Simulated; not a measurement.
# TbMg, a composed functional: a self-consistent calculation at fixed positions

Program: an electronic-structure code (development build), plane waves with its own PAW datasets. The cell is a slab in vacuum. It was generated, and needn't be a real material.

## Input

Lengths are in Å, energies in eV and positions fractional. Keys for the starting density, mixing and convergence are left out.

```yaml
crystal:
  lattice:
    - [3.737823, 0.0, 0.0]
    - [-0.037525, -3.662147, 0.0]
    - [0.0, 0.0, 18.7202117]
  atoms:
    - { symbol: Tb, position: [0.439198, 0.518171, 0.54594531] }
    - { symbol: Mg, position: [0.961073, 0.001959, 0.4540547] }
kpoints:
  mp_grid: { grid: [5, 5, 1], shift: [0.5, 0.0, 0.0] }
magnetization:
  spin_polarized: true
scf:
  occupations: { method: fermi_dirac }
hamiltonian:
  pseudopotentials: { kind: paw }
  xc: { exchange: { slater: 0.31, rpbe: 0.69 }, correlation: pbe }
efield:
  axis: 3
  dipole_correction: true
basis:
  ecutwfc: 420
```

## Result

- Free energy: -11776.5994 eV per cell, -5888.2997 eV per atom (its zero depends on the PAW datasets)
- Energy extrapolated to zero smearing: -11776.4633 eV per cell
- Valence electrons: 29
- k-points at the start of the run: 13
- Spin: collinear
- Total spin moment of the cell: about 6.7 μB

Electrons near each atom are the smooth valence density's integral over a sphere (radii in Å: Tb 1.40, Mg 1.40). The spheres may overlap, only waves up to 11 Å⁻¹ are summed, and the values aren't ionic charges. The spin moments are the program's own, from other spheres that don't overlap.

| Atom | Electrons | Spin moment, μB |
|---|---|---|
| Tb 1 | 16.74 | 5.98 |
| Mg 2 | 8.88 | 0.07 |

Long-wave Fourier components of the smooth valence density, as its integral over the cell times exp(-iG·r), in electrons:

| h k l | d, Å | Re | Im |
|---|---|---|---|
| 0 0 1 | 18.720 | -27.4 | 2.49 |
| 0 0 2 | 9.360 | 22.9 | -4.49 |
| 0 0 3 | 6.240 | -16.7 | 5.70 |
| 0 0 4 | 4.680 | 9.66 | -6.06 |
| 0 0 5 | 3.744 | -2.88 | 5.65 |
| 1 0 0 | 3.738 | -4.77 | -3.06 |
| 1 0 1 | 3.665 | 6.39 | -2.56 |
| 1 0 -1 | 3.665 | 2.63 | 8.36 |
| 0 1 0 | 3.662 | -5.32 | 1.39 |
| 0 1 1 | 3.594 | 4.59 | -7.02 |
| 0 1 -1 | 3.594 | 5.46 | 4.37 |
| 1 0 2 | 3.471 | -7.29 | 7.79 |
| 1 0 -2 | 3.471 | -0.25 | -12.7 |
| 0 1 2 | 3.410 | -3.39 | 11.8 |

This state isn't known to be the ground state. An open f shell has many self-consistent states, and a run often ends in a higher one.
